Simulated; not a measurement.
# In2ZnTe4, PBEsol: a self-consistent calculation at fixed positions

Program: an electronic-structure code (development build), plane waves with its own PAW datasets. The cell is a known structure type with other elements put in, at an estimated volume. It was generated, and needn't be a real material.

## Input

Lengths are in Å, energies in eV and positions fractional. Keys for the starting density, mixing and convergence are left out.

```yaml
crystal:
  lattice:
    - [0.0, 6.109208, 0.0]
    - [6.109208, 0.0, 0.0]
    - [3.054604, 3.054604, -6.221767]
  atoms:
    - { symbol: In, position: [0.5, 0.5, 0.0] }
    - { symbol: Zn, position: [0.0, 0.0, 0.0] }
    - { symbol: In, position: [0.75, 0.25, 0.5] }
    - { symbol: Te, position: [0.375, 0.375, 0.75] }
    - { symbol: Te, position: [0.625, 0.125, 0.25] }
    - { symbol: Te, position: [0.875, 0.875, 0.75] }
    - { symbol: Te, position: [0.125, 0.625, 0.25] }
kpoints:
  mp_grid: { grid: [4, 4, 3], shift: [0.0, 0.0, 0.0] }
magnetization:
  spin_polarized: false
scf:
  occupations: { method: fermi_dirac }
  lower_state_search: "off"
hamiltonian:
  pseudopotentials: { kind: paw }
  xc: pbesol
basis:
  ecutwfc: 420
```

## Result

- Free energy: -41939.1992 eV per cell, -5991.3142 eV per atom (its zero depends on the PAW datasets)
- Energy extrapolated to zero smearing: -41939.1989 eV per cell
- Valence electrons: 102
- k-points at the start of the run: 26
- Spin: not polarised

Electrons near each atom are the smooth valence density's integral over a sphere (radii in Å: In 1.40, Zn 1.40, Te 1.40). The spheres may overlap, only waves up to 11 Å⁻¹ are summed, and the values aren't ionic charges.

| Atom | Electrons |
|---|---|
| In 1 | 11.66 |
| Zn 2 | 11.22 |
| In 3 | 11.67 |
| Te 4 | 14.23 |
| Te 5 | 14.23 |
| Te 6 | 14.23 |
| Te 7 | 14.23 |

Long-wave Fourier components of the smooth valence density, as its integral over the cell times exp(-iG·r), in electrons:

| h k l | d, Å | Re | Im |
|---|---|---|---|
| 0 0 1 | 6.222 | 10.8 | 0.00 |
| 0 1 0 | 5.484 | -0.13 | -10.6 |
| 0 1 1 | 5.484 | -0.13 | 10.6 |
| 1 0 0 | 5.484 | -0.13 | 10.6 |
| 1 0 1 | 5.484 | -0.13 | -10.6 |
| 1 1 1 | 4.320 | 9.68 | 0.00 |
| 1 -1 0 | 4.320 | 9.68 | 0.00 |
| 1 1 0 | 3.548 | 26.3 | 42.9 |
| 1 1 2 | 3.548 | 26.3 | -42.9 |
| 1 -1 1 | 3.548 | 26.3 | 42.9 |
| 1 -1 -1 | 3.548 | 26.3 | -42.9 |
| 0 1 2 | 3.432 | 0.65 | -8.23 |
| 0 1 -1 | 3.432 | 0.65 | 8.23 |
| 1 0 2 | 3.432 | 0.65 | 8.23 |

This state isn't known to be the ground state.
